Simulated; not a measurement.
# Pb3, RPBE: a self-consistent calculation at fixed positions

Program: an electronic-structure code (development build), plane waves with its own PAW datasets. The cell is a crystal's, with a point defect. It was generated, and needn't be a real material.

## Input

Lengths are in Å, energies in eV and positions fractional. Keys for the starting density, mixing and convergence are left out.

```yaml
crystal:
  lattice:
    - [4.680168, 0.063049, 0.042314]
    - [0.063049, 4.679366, -0.107171]
    - [0.042314, -0.107171, 4.933602]
  atoms:
    - { symbol: Pb, position: [0.976771, 0.508121, 0.482283] }
    - { symbol: Pb, position: [0.523078, 0.997352, 0.507849] }
    - { symbol: Pb, position: [0.50984, 0.483877, 0.983474] }
kpoints:
  mp_grid: { grid: [4, 4, 4], shift: [0.5, 0.5, 0.5] }
magnetization:
  spin_polarized: false
scf:
  occupations: { method: fermi_dirac }
  lower_state_search: "off"
hamiltonian:
  pseudopotentials: { kind: paw }
  xc: rpbe
basis:
  ecutwfc: 420
```

## Result

- Free energy: -35764.2676 eV per cell, -11921.4225 eV per atom (its zero depends on the PAW datasets)
- Energy extrapolated to zero smearing: -35764.2159 eV per cell
- Valence electrons: 42
- k-points at the start of the run: 32
- Spin: not polarised

Electrons near each atom are the smooth valence density's integral over a sphere (radii in Å: Pb 1.40). The spheres may overlap, only waves up to 11 Å⁻¹ are summed, and the values aren't ionic charges.

| Atom | Electrons |
|---|---|
| Pb 1 | 11.99 |
| Pb 2 | 11.99 |
| Pb 3 | 11.96 |

Long-wave Fourier components of the smooth valence density, as its integral over the cell times exp(-iG·r), in electrons:

| h k l | d, Å | Re | Im |
|---|---|---|---|
| 0 0 1 | 4.929 | -10.7 | 0.45 |
| 1 0 0 | 4.678 | -10.4 | 3.68 |
| 0 1 0 | 4.675 | -10.4 | -0.35 |
| 0 1 -1 | 3.471 | -8.62 | -1.92 |
| 1 0 1 | 3.425 | -8.30 | -4.15 |
| 1 0 -1 | 3.362 | -8.20 | 0.29 |
| 1 1 0 | 3.353 | -8.21 | 0.60 |
| 0 1 1 | 3.318 | -8.01 | -0.90 |
| 1 -1 0 | 3.262 | -7.93 | -1.60 |
| 1 1 -1 | 2.797 | 20.7 | -1.10 |
| 1 -1 1 | 2.778 | 20.1 | 0.24 |
| 1 1 1 | 2.748 | 20.0 | 1.16 |
| 1 -1 -1 | 2.667 | 19.3 | -1.89 |
| 0 0 2 | 2.465 | 17.4 | 1.93 |

This state isn't known to be the ground state.
